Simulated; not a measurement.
# YSi2Pt2, a composed functional: a self-consistent calculation at fixed positions

Program: an electronic-structure code (development build), plane waves with its own PAW datasets. The cell matches entry 1538208 of the Crystallography Open Database, at 1.021 times its volume per atom.

## Input

Lengths are in Å, energies in eV and positions fractional. Keys for the starting density, mixing and convergence are left out.

```yaml
crystal:
  lattice:
    - [-2.09470209, 2.09470209, 4.94070943]
    - [2.09470209, -2.09470209, 4.94070943]
    - [2.09470209, 2.09470209, -4.94070943]
  atoms:
    - { symbol: "Y", position: [0.0, 0.0, 0.0] }
    - { symbol: Si, position: [0.375, 0.375, 0.0] }
    - { symbol: Si, position: [0.625, 0.625, 0.0] }
    - { symbol: Pt, position: [0.75, 0.25, 0.5] }
    - { symbol: Pt, position: [0.25, 0.75, 0.5] }
kpoints:
  mp_grid: { grid: [5, 5, 6], shift: [0.0, 0.0, 0.0] }
magnetization:
  spin_polarized: false
scf:
  occupations: { method: tetrahedron }
  lower_state_search: "off"
hamiltonian:
  pseudopotentials: { kind: paw }
  xc: { exchange: r2scan, correlation: pbe }
basis:
  ecutwfc: 500
```

## Result

- Free energy: -30212.3669 eV per cell, -6042.4734 eV per atom (its zero depends on the PAW datasets)
- Valence electrons: 55
- k-points at the start of the run: 48
- Spin: not polarised

Electrons near each atom are the smooth valence density's integral over a sphere (radii in Å: Y 1.40, Si 1.40, Pt 1.40). The spheres may overlap, only waves up to 11 Å⁻¹ are summed, and the values aren't ionic charges.

| Atom | Electrons |
|---|---|
| Y 1 | 8.77 |
| Si 2 | 3.85 |
| Si 3 | 3.85 |
| Pt 4 | 17.31 |
| Pt 5 | 17.31 |

Long-wave Fourier components of the smooth valence density, as its integral over the cell times exp(-iG·r), in electrons:

| h k l | d, Å | Re | Im |
|---|---|---|---|
| 1 1 -1 | 4.941 | -21.6 | 0.00 |
| 0 1 0 | 3.857 | 4.02 | 0.00 |
| 0 1 -1 | 3.857 | 4.02 | 0.00 |
| 1 0 0 | 3.857 | 4.02 | 0.00 |
| 1 0 -1 | 3.857 | 4.02 | 0.00 |
| 0 0 1 | 2.962 | -14.5 | 0.00 |
| 1 -1 0 | 2.962 | -14.4 | 0.00 |
| 1 2 -2 | 2.589 | 5.15 | 0.00 |
| 1 2 -1 | 2.589 | 5.16 | 0.00 |
| 2 1 -1 | 2.589 | 5.16 | 0.00 |
| 2 1 -2 | 2.589 | 5.15 | 0.00 |
| 0 2 -1 | 2.541 | 22.4 | 0.00 |
| 1 1 0 | 2.541 | 22.4 | 0.00 |
| 1 1 -2 | 2.541 | 22.4 | 0.00 |

This state isn't known to be the ground state.
